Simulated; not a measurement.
# Cu6O14Pr2Ba4, PBE: a self-consistent calculation at fixed positions

Program: an electronic-structure code (development build), plane waves with its own PAW datasets. The cell is a crystal's, with a point defect. It was generated, and needn't be a real material.

## Input

Lengths are in Å, energies in eV and positions fractional. Keys for the starting density, mixing and convergence are left out.

```yaml
crystal:
  lattice:
    - [7.916978, -0.034925, -0.040489]
    - [-0.017463, 3.932423, -0.02215]
    - [-0.061181, -0.066939, 11.966684]
  atoms:
    - { symbol: Cu, position: [0.000535, 0.023761, 0.341516], spin: 1.0 }
    - { symbol: Cu, position: [0.492539, 0.983542, 0.343898], spin: 1.0 }
    - { symbol: O, position: [0.993626, 0.999569, 0.652205] }
    - { symbol: Cu, position: [0.488309, 0.017247, 0.645551], spin: 1.0 }
    - { symbol: O, position: [0.25845, 0.9805, 0.003939] }
    - { symbol: Cu, position: [0.749189, 0.001832, 0.009791], spin: 1.0 }
    - { symbol: Pr, position: [0.235832, 0.514479, 0.501755], spin: 2.0 }
    - { symbol: Pr, position: [0.756865, 0.478715, 0.493854], spin: 2.0 }
    - { symbol: O, position: [0.004008, 0.495227, 0.375504] }
    - { symbol: O, position: [0.490408, 0.519831, 0.366735] }
    - { symbol: O, position: [0.000887, 0.503674, 0.61746] }
    - { symbol: O, position: [0.502833, 0.51005, 0.616023] }
    - { symbol: O, position: [0.990811, 0.016588, 0.165966] }
    - { symbol: O, position: [0.486603, 0.992734, 0.157047] }
    - { symbol: O, position: [0.003833, 0.989107, 0.838533] }
    - { symbol: O, position: [0.482298, 0.969319, 0.844102] }
    - { symbol: O, position: [0.267869, 0.022833, 0.35827] }
    - { symbol: O, position: [0.738426, 0.993249, 0.371841] }
    - { symbol: O, position: [0.245015, 0.004442, 0.642688] }
    - { symbol: O, position: [0.744558, 0.992046, 0.6348] }
    - { symbol: Ba, position: [0.241044, 0.48704, 0.187995] }
    - { symbol: Ba, position: [0.748027, 0.502945, 0.199413] }
    - { symbol: Ba, position: [0.253802, 0.508361, 0.818742] }
    - { symbol: Ba, position: [0.753998, 0.457411, 0.802678] }
    - { symbol: Cu, position: [0.004405, 0.026216, 0.999554], spin: 1.0 }
    - { symbol: Cu, position: [0.498719, 0.983915, 0.993993], spin: 1.0 }
kpoints:
  mp_grid: { grid: [3, 5, 2], shift: [0.0, 0.0, 0.5] }
magnetization:
  spin_polarized: true
scf:
  occupations: { method: fermi_dirac }
hamiltonian:
  pseudopotentials: { kind: paw }
  xc: pbe
basis:
  ecutwfc: 420
```

## Result

- Free energy: -85365.4923 eV per cell, -3283.2882 eV per atom (its zero depends on the PAW datasets)
- Energy extrapolated to zero smearing: -85365.1926 eV per cell
- Valence electrons: 264
- k-points at the start of the run: 15
- Spin: collinear

Electrons near each atom are the smooth valence density's integral over a sphere (radii in Å: Cu 1.40, O 0.95, Pr 1.40, Ba 1.40). The spheres may overlap, only waves up to 11 Å⁻¹ are summed, and the values aren't ionic charges. The spin moments are the program's own, from other spheres that don't overlap.

| Atom | Electrons | Spin moment, μB |
|---|---|---|
| Cu 1 | 18.85 | -0.10 |
| Cu 2 | 19.40 | 0.00 |
| O 3 | 5.21 | 0.01 |
| Cu 4 | 18.92 | -0.02 |
| O 5 | 5.58 | -0.01 |
| Cu 6 | 19.15 | 0.00 |
| Pr 7 | 10.36 | 1.54 |
| Pr 8 | 10.36 | 1.56 |
| O 9 | 5.68 | -0.06 |
| O 10 | 5.64 | -0.02 |
| O 11 | 5.48 | -0.07 |
| O 12 | 5.63 | -0.04 |
| O 13 | 5.61 | -0.01 |
| O 14 | 5.57 | -0.01 |
| O 15 | 5.52 | -0.01 |
| O 16 | 5.62 | -0.01 |
| O 17 | 5.66 | -0.03 |
| O 18 | 5.66 | -0.04 |
| O 19 | 5.55 | -0.03 |
| O 20 | 5.53 | -0.03 |
| Ba 21 | 7.42 | 0.00 |
| Ba 22 | 7.44 | 0.00 |
| Ba 23 | 7.39 | 0.00 |
| Ba 24 | 7.40 | 0.00 |
| Cu 25 | 19.11 | 0.00 |
| Cu 26 | 19.63 | 0.00 |

Long-wave Fourier components of the smooth valence density, as the integral over the cell of the density times exp(-iG·r), in electrons:

| h k l | d, Å | Re | Im |
|---|---|---|---|
| 0 0 1 | 11.966 | -4.22 | -13.1 |
| 1 0 0 | 7.916 | -11.9 | 8.34 |
| 1 0 -1 | 6.634 | 4.73 | 20.0 |
| 1 0 1 | 6.571 | 7.73 | 0.96 |
| 0 0 2 | 5.983 | 24.0 | 10.5 |
| 1 0 -2 | 4.797 | 0.40 | 2.77 |
| 1 0 2 | 4.750 | 4.35 | 20.7 |
| 0 0 3 | 3.989 | 80.8 | 2.20 |
| 2 0 0 | 3.958 | 47.9 | 5.16 |
| 0 1 0 | 3.932 | 90.5 | -3.21 |
| 2 0 -1 | 3.769 | -1.92 | 8.28 |
| 0 1 -1 | 3.748 | 42.8 | 10.0 |
| 2 0 1 | 3.747 | -2.46 | -9.49 |
| 0 1 1 | 3.723 | 41.7 | -8.23 |

This state isn't known to be the ground state. An open f shell has many self-consistent states, and a run often ends in a higher one.
